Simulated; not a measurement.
# NBaAg2Se4, r2SCAN: a self-consistent calculation at fixed positions

Program: an electronic-structure code (development build), plane waves with its own PAW datasets. The cell is a known structure type with other elements put in, at an estimated volume. It was generated, and needn't be a real material.

## Input

Lengths are in Å, energies in eV and positions fractional. Keys for the starting density, mixing and convergence are left out.

```yaml
crystal:
  lattice:
    - [-3.51711, 3.619264, 4.112596]
    - [3.51711, -3.619264, 4.112596]
    - [3.51711, 3.619264, -4.112596]
  atoms:
    - { symbol: "N", position: [0.5, 0.5, 0.0] }
    - { symbol: Ba, position: [0.0, 0.0, 0.0] }
    - { symbol: Ag, position: [0.7092, 0.2092, 0.5] }
    - { symbol: Ag, position: [0.2908, 0.7908, 0.5] }
    - { symbol: Se, position: [0.85125, 0.85325, 0.384] }
    - { symbol: Se, position: [0.46925, 0.46725, 0.616] }
    - { symbol: Se, position: [0.14875, 0.53275, 0.002] }
    - { symbol: Se, position: [0.53075, 0.14675, 0.998] }
kpoints:
  mp_grid: { grid: [4, 4, 4], shift: [0.0, 0.0, 0.0] }
magnetization:
  spin_polarized: false
scf:
  occupations: { method: tetrahedron }
  lower_state_search: "off"
hamiltonian:
  pseudopotentials: { kind: paw }
  xc: r2scan
basis:
  ecutwfc: 500
```

## Result

- Free energy: -43470.6992 eV per cell, -5433.8374 eV per atom (its zero depends on the PAW datasets)
- Valence electrons: 117
- k-points at the start of the run: 18
- Spin: not polarised

Electrons near each atom are the smooth valence density's integral over a sphere (radii in Å: N 1.02, Ba 1.40, Ag 1.40, Se 1.40). The spheres may overlap, only waves up to 11 Å⁻¹ are summed, and the values aren't ionic charges.

| Atom | Electrons |
|---|---|
| N 1 | 4.30 |
| Ba 2 | 7.31 |
| Ag 3 | 17.97 |
| Ag 4 | 17.97 |
| Se 5 | 14.89 |
| Se 6 | 14.89 |
| Se 7 | 14.89 |
| Se 8 | 14.89 |

Long-wave Fourier components of the smooth valence density, as its integral over the cell times exp(-iG·r), in electrons:

| h k l | d, Å | Re | Im |
|---|---|---|---|
| 0 1 -1 | 5.434 | -16.8 | 0.00 |
| 1 0 0 | 5.434 | -16.8 | 0.00 |
| 0 1 0 | 5.346 | 0.26 | 0.00 |
| 1 0 -1 | 5.346 | 0.26 | 0.00 |
| 1 -1 0 | 5.045 | -14.7 | 0.00 |
| 0 0 1 | 5.045 | -14.7 | 0.00 |
| 1 1 -1 | 4.113 | -39.0 | 0.00 |
| 1 -1 1 | 3.619 | 0.79 | 0.00 |
| 1 -1 -1 | 3.517 | -0.14 | 0.00 |
| 0 2 -1 | 3.188 | 27.5 | -35.6 |
| 1 1 0 | 3.188 | 27.5 | 35.6 |
| 1 1 -2 | 3.188 | 27.5 | 35.6 |
| 2 0 -1 | 3.188 | 27.5 | -35.6 |
| 1 -2 1 | 2.997 | 12.6 | -23.3 |

This state isn't known to be the ground state.
